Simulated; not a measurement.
# F6GaPb, PBE: a self-consistent calculation at fixed positions

Program: an electronic-structure code (development build), plane waves with its own PAW datasets. The cell is a known structure type with other elements put in, then strained and with its atoms displaced. It was generated, and needn't be a real material.

## Input

Lengths are in Å, energies in eV and positions fractional. Keys for the starting density, mixing and convergence are left out.

```yaml
crystal:
  lattice:
    - [-0.000948, 4.213428, 4.131613]
    - [4.074738, -0.062512, 4.193177]
    - [4.127652, 4.327906, -0.115426]
  atoms:
    - { symbol: F, position: [0.750667, 0.247314, 0.249438] }
    - { symbol: F, position: [0.264911, 0.742106, 0.24727] }
    - { symbol: F, position: [0.257802, 0.746444, 0.745458] }
    - { symbol: F, position: [0.748885, 0.257207, 0.749682] }
    - { symbol: F, position: [0.247381, 0.245525, 0.756501] }
    - { symbol: F, position: [0.754638, 0.7443, 0.252644] }
    - { symbol: Ga, position: [0.497733, 0.497565, 0.501996] }
    - { symbol: Pb, position: [0.999077, 0.000754, 0.005556] }
kpoints:
  mp_grid: { grid: [4, 4, 4], shift: [0.5, 0.0, 0.5] }
magnetization:
  spin_polarized: false
scf:
  occupations: { method: fermi_dirac }
  lower_state_search: "off"
hamiltonian:
  pseudopotentials: { kind: paw }
  xc: pbe
basis:
  ecutwfc: 420
```

## Result

- Free energy: -20539.6881 eV per cell, -2567.4610 eV per atom (its zero depends on the PAW datasets)
- Energy extrapolated to zero smearing: -20539.6679 eV per cell
- Valence electrons: 69
- k-points at the start of the run: 32
- Spin: not polarised

Electrons near each atom are the smooth valence density's integral over a sphere (radii in Å: F 0.96, Ga 1.40, Pb 1.40). The spheres may overlap, only waves up to 11 Å⁻¹ are summed, and the values aren't ionic charges.

| Atom | Electrons |
|---|---|
| F 1 | 6.72 |
| F 2 | 6.67 |
| F 3 | 6.70 |
| F 4 | 6.67 |
| F 5 | 6.69 |
| F 6 | 6.68 |
| Ga 7 | 11.81 |
| Pb 8 | 12.17 |

Long-wave Fourier components of the smooth valence density, as its integral over the cell times exp(-iG·r), in electrons:

| h k l | d, Å | Re | Im |
|---|---|---|---|
| 0 0 1 | 4.963 | -0.20 | -0.22 |
| 0 1 0 | 4.879 | -1.02 | -0.19 |
| 1 0 0 | 4.791 | -0.99 | -0.06 |
| 1 1 1 | 4.788 | -0.11 | -0.49 |
| 1 0 1 | 4.299 | 32.4 | -0.41 |
| 1 1 0 | 4.217 | 32.2 | -0.62 |
| 0 1 1 | 4.101 | 31.9 | -0.60 |
| 0 1 -1 | 3.075 | 5.40 | -0.07 |
| 1 1 2 | 2.985 | 5.24 | -0.85 |
| 1 0 -1 | 2.959 | 5.21 | 0.19 |
| 2 1 1 | 2.950 | 5.24 | 0.80 |
| 1 -1 0 | 2.950 | 5.28 | 0.65 |
| 1 2 1 | 2.922 | 5.15 | -0.93 |
| 1 0 2 | 2.618 | -1.50 | -0.34 |

This state isn't known to be the ground state.
